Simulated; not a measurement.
# Sb2Lu, a composed functional: a self-consistent calculation at fixed positions

Program: an electronic-structure code (development build), plane waves with its own PAW datasets. The cell is a known structure type with other elements put in, at an estimated volume. It was generated, and needn't be a real material.

## Input

Lengths are in Å, energies in eV and positions fractional. Keys for the starting density, mixing and convergence are left out.

```yaml
crystal:
  lattice:
    - [0.0, 4.55407, 0.0]
    - [4.55407, 0.0, 0.0]
    - [2.277035, 2.277035, -5.571432]
  atoms:
    - { symbol: Sb, position: [0.75, 0.25, 0.5] }
    - { symbol: Sb, position: [0.25, 0.75, 0.5] }
    - { symbol: Lu, position: [0.0, 0.0, 0.0] }
kpoints:
  mp_grid: { grid: [3, 3, 2], shift: [0, 0, 0] }
magnetization:
  spin_polarized: false
scf:
  occupations: { method: fermi_dirac }
hamiltonian:
  pseudopotentials: { kind: paw }
  xc:
    exchange: pbe
    correlation: pbe
    exx: [{ coeff: 0.167, omega: 0.765 }, { coeff: 0.074 }]
basis:
  ecutwfc: 420
```

## Result

The hybrid ran on the mesh above. Its free energy and density were then corrected to a 4×4×3 mesh, by adding the change that a PBE run showed between the two meshes.

- Free energy: -27705.7525 eV per cell, -9235.2508 eV per atom (its zero depends on the PAW datasets)
- Valence electrons: 55
- k-points at the start of the run: 8
- Spin: not polarised

Electrons near each atom are the smooth valence density's integral over a sphere (radii in Å: Sb 1.40, Lu 1.40). The spheres may overlap, only waves up to 11 Å⁻¹ are summed, and the values aren't ionic charges.

| Atom | Electrons |
|---|---|
| Sb 1 | 12.95 |
| Sb 2 | 12.95 |
| Lu 3 | 22.49 |

Long-wave Fourier components of the smooth valence density, as its integral over the cell times exp(-iG·r), in electrons:

| h k l | d, Å | Re | Im |
|---|---|---|---|
| 0 0 1 | 5.571 | -3.43 | 0.00 |
| 0 1 0 | 4.216 | 19.9 | 0.00 |
| 0 1 1 | 4.216 | 19.9 | 0.00 |
| 1 0 0 | 4.216 | 19.9 | 0.00 |
| 1 0 1 | 4.216 | 19.9 | 0.00 |
| 1 1 1 | 3.220 | -1.04 | 0.00 |
| 1 -1 0 | 3.220 | -1.05 | 0.00 |
| 0 1 2 | 2.878 | 16.6 | 0.00 |
| 0 1 -1 | 2.878 | 16.6 | 0.00 |
| 1 0 2 | 2.878 | 16.6 | 0.00 |
| 1 0 -1 | 2.878 | 16.6 | 0.00 |
| 1 1 0 | 2.788 | 32.9 | 0.00 |
| 1 1 2 | 2.788 | 32.9 | 0.00 |
| 1 -1 1 | 2.788 | 32.9 | 0.00 |

This state isn't known to be the ground state.
